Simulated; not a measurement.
# Ru3B2Ce, PBE with spin-orbit coupling: a self-consistent calculation at fixed positions

Program: an electronic-structure code (development build), plane waves with its own PAW datasets. The cell is strained, with displaced atoms. It was generated, and needn't be a real material.

## Input

Lengths are in Å, energies in eV and positions fractional. Keys for the starting density, mixing and convergence are left out.

```yaml
crystal:
  lattice:
    - [5.74024282, -0.13758189, -0.00408799]
    - [-2.98927077, 5.10770677, 0.05538958]
    - [-0.00221226, 0.03333458, 3.05923761]
  atoms:
    - { symbol: Ru, position: [0.50013323, 0.01110707, 0.50493647], spin: 2, spin_axis: [-0.00072, 0.0109, 0.99994] }
    - { symbol: Ru, position: [0.5029207, 0.4960788, 0.50364152], spin: -2, spin_axis: [-0.00072, 0.0109, 0.99994] }
    - { symbol: Ru, position: [0.0048679, 0.50690797, 0.49544598], spin: 2, spin_axis: [-0.00072, 0.0109, 0.99994] }
    - { symbol: B, position: [0.33274097, 0.67136332, 0.97213694] }
    - { symbol: B, position: [0.65917646, 0.32429029, 0.98053993] }
    - { symbol: Ce, position: [0.99569997, 0.01183369, 0.99360273], spin: -1, spin_axis: [-0.00072, 0.0109, 0.99994] }
kpoints:
  mp_grid: { grid: [4, 4, 6], shift: [0.0, 0.5, 0.0] }
magnetization:
  noncollinear: true
  spin_orbit: true
scf:
  occupations: { method: fermi_dirac, width: 0.0719 }
hamiltonian:
  pseudopotentials: { kind: paw_fr }
  xc: pbe
basis:
  ecutwfc: 420
```

## Result

- Free energy: -24536.4471 eV per cell, -4089.4079 eV per atom (its zero depends on the PAW datasets)
- Energy extrapolated to zero smearing: -24536.3900 eV per cell
- Valence electrons: 66
- k-points at the start of the run: 96
- Spin: spinor wavefunctions, with every site's spin moment under 0.01 μB

Electrons near each atom are the smooth valence density's integral over a sphere (radii in Å: Ru 1.40, B 1.15, Ce 1.40). The spheres may overlap, only waves up to 11 Å⁻¹ are summed, and the values aren't ionic charges.

| Atom | Electrons |
|---|---|
| Ru 1 | 15.28 |
| Ru 2 | 15.20 |
| Ru 3 | 15.27 |
| B 4 | 2.88 |
| B 5 | 2.97 |
| Ce 6 | 9.37 |

Long-wave Fourier components of the smooth valence density, as its integral over the cell times exp(-iG·r), in electrons:

| h k l | d, Å | Re | Im |
|---|---|---|---|
| 1 -1 0 | 5.089 | -7.34 | -0.84 |
| 0 1 0 | 5.034 | -7.10 | -1.33 |
| 1 0 0 | 4.885 | -7.30 | 0.01 |
| 0 0 1 | 3.059 | -21.9 | 0.91 |
| 1 -2 0 | 2.958 | -2.58 | 0.63 |
| 2 -1 0 | 2.868 | -2.74 | 2.01 |
| 1 1 0 | 2.838 | -2.70 | 1.31 |
| 0 1 1 | 2.639 | 11.0 | 0.44 |
| 1 -1 -1 | 2.635 | 10.9 | 1.26 |
| 1 -1 1 | 2.608 | 10.6 | 1.49 |
| 1 0 1 | 2.604 | 10.7 | -0.56 |
| 0 1 -1 | 2.590 | 10.7 | -0.13 |
| 1 0 -1 | 2.581 | 10.5 | 0.90 |
| 2 -2 0 | 2.544 | 26.4 | 1.23 |

This state isn't known to be the ground state. An open f shell has many self-consistent states, and a run often ends in a higher one.
